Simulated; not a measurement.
# K2NiO2, LC-ωPBE: a self-consistent calculation at fixed positions

Program: an electronic-structure code (development build), plane waves with its own PAW datasets. The cell is strained, with displaced atoms. It was generated, and needn't be a real material.

## Input

Lengths are in Å, energies in eV and positions fractional. Keys for the starting density, mixing and convergence are left out.

```yaml
crystal:
  lattice:
    - [0.078539, 3.925885, 0.013741]
    - [3.904139, 0.078539, 0.010017]
    - [1.975071, 1.979896, -6.273703]
  atoms:
    - { symbol: K, position: [0.65757, 0.669485, 0.676967] }
    - { symbol: K, position: [0.323053, 0.325448, 0.321132] }
    - { symbol: Ni, position: [0.977583, 0.002948, 0.019528], spin: 2.0 }
    - { symbol: O, position: [0.879849, 0.86591, 0.269016] }
    - { symbol: O, position: [0.098163, 0.113971, 0.754996] }
kpoints:
  mp_grid: { grid: [3, 3, 2], shift: [0, 0, 0] }
magnetization:
  spin_polarized: true
scf:
  occupations: { method: methfessel_paxton, width: 0.1321 }
hamiltonian:
  pseudopotentials: { kind: paw }
  xc: lc_wpbe
basis:
  ecutwfc: 420
```

## Result

The hybrid ran on the mesh above. Its free energy and density were then corrected to a 5×5×3 mesh, by adding the change that a PBE run showed between the two meshes.

- Free energy: -10056.5998 eV per cell, -2011.3200 eV per atom (its zero depends on the PAW datasets)
- Valence electrons: 48
- k-points at the start of the run: 10
- Spin: collinear
- Total spin moment of the cell: about 2.0 μB

Electrons near each atom are the smooth valence density's integral over a sphere (radii in Å: K 1.40, Ni 1.38, O 0.95). The spheres may overlap, only waves up to 11 Å⁻¹ are summed, and the values aren't ionic charges. The spin moments are the program's own, from other spheres that don't overlap.

| Atom | Electrons | Spin moment, μB |
|---|---|---|
| K 1 | 7.85 | 0.00 |
| K 2 | 7.87 | 0.00 |
| Ni 3 | 19.22 | 1.32 |
| O 4 | 5.85 | 0.24 |
| O 5 | 5.72 | 0.24 |

Long-wave Fourier components of the smooth valence density, as its integral over the cell times exp(-iG·r), in electrons:

| h k l | d, Å | Re | Im |
|---|---|---|---|
| 0 0 1 | 6.285 | 9.38 | -1.99 |
| 1 0 0 | 3.753 | 16.6 | 2.25 |
| 1 0 1 | 3.738 | 14.1 | -0.22 |
| 0 1 0 | 3.732 | 16.4 | 0.10 |
| 0 1 1 | 3.721 | 14.4 | -2.30 |
| 0 0 2 | 3.143 | -2.54 | -2.03 |
| 1 0 -1 | 2.874 | 16.5 | 3.12 |
| 0 1 -1 | 2.863 | 16.3 | 0.57 |
| 1 0 2 | 2.854 | 15.3 | -0.08 |
| 0 1 2 | 2.849 | 15.4 | -2.57 |
| 1 1 1 | 2.824 | 31.1 | 1.27 |
| 1 -1 0 | 2.713 | 30.1 | 2.47 |
| 1 1 0 | 2.584 | 8.42 | 1.27 |
| 1 1 2 | 2.568 | 7.67 | -1.76 |

This state isn't known to be the ground state.
